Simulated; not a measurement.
# Ge4Pd2O8, PBE: a self-consistent calculation at fixed positions

Program: an electronic-structure code (development build), plane waves with its own PAW datasets. The cell is a known structure type with other elements put in, then strained and with its atoms displaced. It was generated, and needn't be a real material.

## Input

Lengths are in Å, energies in eV and positions fractional. Keys for the starting density, mixing and convergence are left out.

```yaml
crystal:
  lattice:
    - [0.004851, -0.003845, 5.363909]
    - [3.902132, -3.920182, 2.6883]
    - [3.900452, 3.923353, -2.68122]
  atoms:
    - { symbol: Ge, position: [0.311507, 0.864272, 0.496226] }
    - { symbol: Ge, position: [0.179646, 0.506162, 0.847642] }
    - { symbol: Ge, position: [0.690238, 0.141968, 0.500176] }
    - { symbol: Ge, position: [0.821004, 0.503185, 0.133664] }
    - { symbol: Pd, position: [0.176917, 0.998037, 0.998967] }
    - { symbol: Pd, position: [0.67223, 0.998375, 0.998601] }
    - { symbol: O, position: [0.237181, 0.118235, 0.29984] }
    - { symbol: O, position: [0.36931, 0.685944, 0.108364] }
    - { symbol: O, position: [0.046257, 0.887526, 0.691532] }
    - { symbol: O, position: [0.933033, 0.303836, 0.894552] }
    - { symbol: O, position: [0.736819, 0.690114, 0.881666] }
    - { symbol: O, position: [0.850946, 0.889921, 0.309708] }
    - { symbol: O, position: [0.554473, 0.306245, 0.107799] }
    - { symbol: O, position: [0.437299, 0.11214, 0.682944] }
kpoints:
  mp_grid: { grid: [4, 3, 3], shift: [0.0, 0.0, 0.5] }
magnetization:
  spin_polarized: false
scf:
  occupations: { method: fermi_dirac }
  lower_state_search: "off"
hamiltonian:
  pseudopotentials: { kind: paw }
  xc: pbe
basis:
  ecutwfc: 420
```

## Result

- Free energy: -35650.2575 eV per cell, -2546.4470 eV per atom (its zero depends on the PAW datasets)
- Energy extrapolated to zero smearing: -35650.1797 eV per cell
- Valence electrons: 140
- k-points at the start of the run: 19
- Spin: not polarised

Electrons near each atom are the smooth valence density's integral over a sphere (radii in Å: Ge 1.40, Pd 1.40, O 0.95). The spheres may overlap, only waves up to 11 Å⁻¹ are summed, and the values aren't ionic charges.

| Atom | Electrons |
|---|---|
| Ge 1 | 13.15 |
| Ge 2 | 13.04 |
| Ge 3 | 13.25 |
| Ge 4 | 13.37 |
| Pd 5 | 19.08 |
| Pd 6 | 18.89 |
| O 7 | 5.79 |
| O 8 | 5.79 |
| O 9 | 5.81 |
| O 10 | 5.81 |
| O 11 | 5.79 |
| O 12 | 5.80 |
| O 13 | 5.79 |
| O 14 | 5.77 |

Long-wave Fourier components of the smooth valence density, as its integral over the cell times exp(-iG·r), in electrons:

| h k l | d, Å | Re | Im |
|---|---|---|---|
| 0 0 1 | 5.533 | 30.8 | 0.85 |
| 0 1 0 | 5.528 | 31.1 | 0.35 |
| 1 1 -1 | 4.430 | 0.39 | -1.96 |
| 1 0 0 | 4.424 | 0.46 | 0.60 |
| 1 1 0 | 4.424 | 1.10 | -0.64 |
| 1 0 -1 | 4.416 | -1.86 | 0.65 |
| 0 1 -1 | 3.920 | -10.5 | 1.36 |
| 0 1 1 | 3.901 | -11.7 | -0.15 |
| 1 2 -1 | 2.935 | -20.8 | -7.79 |
| 1 1 -2 | 2.934 | 20.7 | 5.02 |
| 1 0 1 | 2.933 | 18.0 | 9.63 |
| 1 -1 0 | 2.929 | -19.3 | -8.64 |
| 1 2 0 | 2.929 | 19.3 | 7.52 |
| 1 1 1 | 2.929 | -20.7 | -9.80 |

This state isn't known to be the ground state.
